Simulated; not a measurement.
# I6Rb2Te, r2SCAN: a self-consistent calculation at fixed positions

Program: an electronic-structure code (development build), plane waves with its own PAW datasets. The cell is a known structure type with other elements put in, then strained and with its atoms displaced. It was generated, and needn't be a real material.

## Input

Lengths are in Å, energies in eV and positions fractional. Keys for the starting density, mixing and convergence are left out.

```yaml
crystal:
  lattice:
    - [-0.106836, 5.975997, 5.975134]
    - [5.689321, -0.022054, 5.890353]
    - [5.796671, 5.998566, -0.129404]
  atoms:
    - { symbol: I, position: [0.719195, 0.256274, 0.331474] }
    - { symbol: I, position: [0.238081, 0.740549, 0.242021] }
    - { symbol: I, position: [0.327773, 0.762006, 0.699776] }
    - { symbol: I, position: [0.782484, 0.248291, 0.745173] }
    - { symbol: I, position: [0.271586, 0.276158, 0.789575] }
    - { symbol: I, position: [0.713649, 0.761372, 0.273199] }
    - { symbol: Rb, position: [0.210587, 0.30007, 0.220202] }
    - { symbol: Rb, position: [0.697897, 0.770443, 0.737817] }
    - { symbol: Te, position: [0.00178, 0.019314, 0.007717] }
kpoints:
  mp_grid: { grid: [3, 3, 3], shift: [0.0, 0.5, 0.5] }
magnetization:
  spin_polarized: false
scf:
  occupations: { method: fermi_dirac }
  lower_state_search: "off"
hamiltonian:
  pseudopotentials: { kind: paw }
  xc: r2scan
basis:
  ecutwfc: 500
```

## Result

- Free energy: -58725.7859 eV per cell, -6525.0873 eV per atom (its zero depends on the PAW datasets)
- Energy extrapolated to zero smearing: -58725.7797 eV per cell
- Valence electrons: 136
- k-points at the start of the run: 14
- Spin: not polarised

Electrons near each atom are the smooth valence density's integral over a sphere (radii in Å: I 1.40, Rb 1.40, Te 1.40). The spheres may overlap, only waves up to 11 Å⁻¹ are summed, and the values aren't ionic charges.

| Atom | Electrons |
|---|---|
| I 1 | 15.02 |
| I 2 | 15.09 |
| I 3 | 15.04 |
| I 4 | 15.08 |
| I 5 | 15.03 |
| I 6 | 15.02 |
| Rb 7 | 7.44 |
| Rb 8 | 7.45 |
| Te 9 | 13.73 |

Long-wave Fourier components of the smooth valence density, as its integral over the cell times exp(-iG·r), in electrons:

| h k l | d, Å | Re | Im |
|---|---|---|---|
| 0 0 1 | 6.946 | 4.47 | 0.32 |
| 1 0 0 | 6.912 | 2.10 | 0.65 |
| 0 1 0 | 6.777 | 11.0 | -1.26 |
| 1 1 1 | 6.745 | 10.4 | 0.48 |
| 1 0 1 | 5.998 | 28.3 | -17.3 |
| 1 1 0 | 5.994 | 26.8 | -7.12 |
| 0 1 1 | 5.794 | 29.3 | -3.63 |
| 0 1 -1 | 4.256 | -5.70 | -5.83 |
| 1 0 -1 | 4.244 | 4.73 | -5.64 |
| 2 1 1 | 4.224 | -3.16 | -1.10 |
| 1 -1 0 | 4.167 | -3.00 | 15.7 |
| 1 1 2 | 4.167 | -2.48 | -2.02 |
| 1 2 1 | 4.092 | 0.95 | 15.3 |
| 1 1 -1 | 3.648 | -7.04 | 1.70 |

This state isn't known to be the ground state.
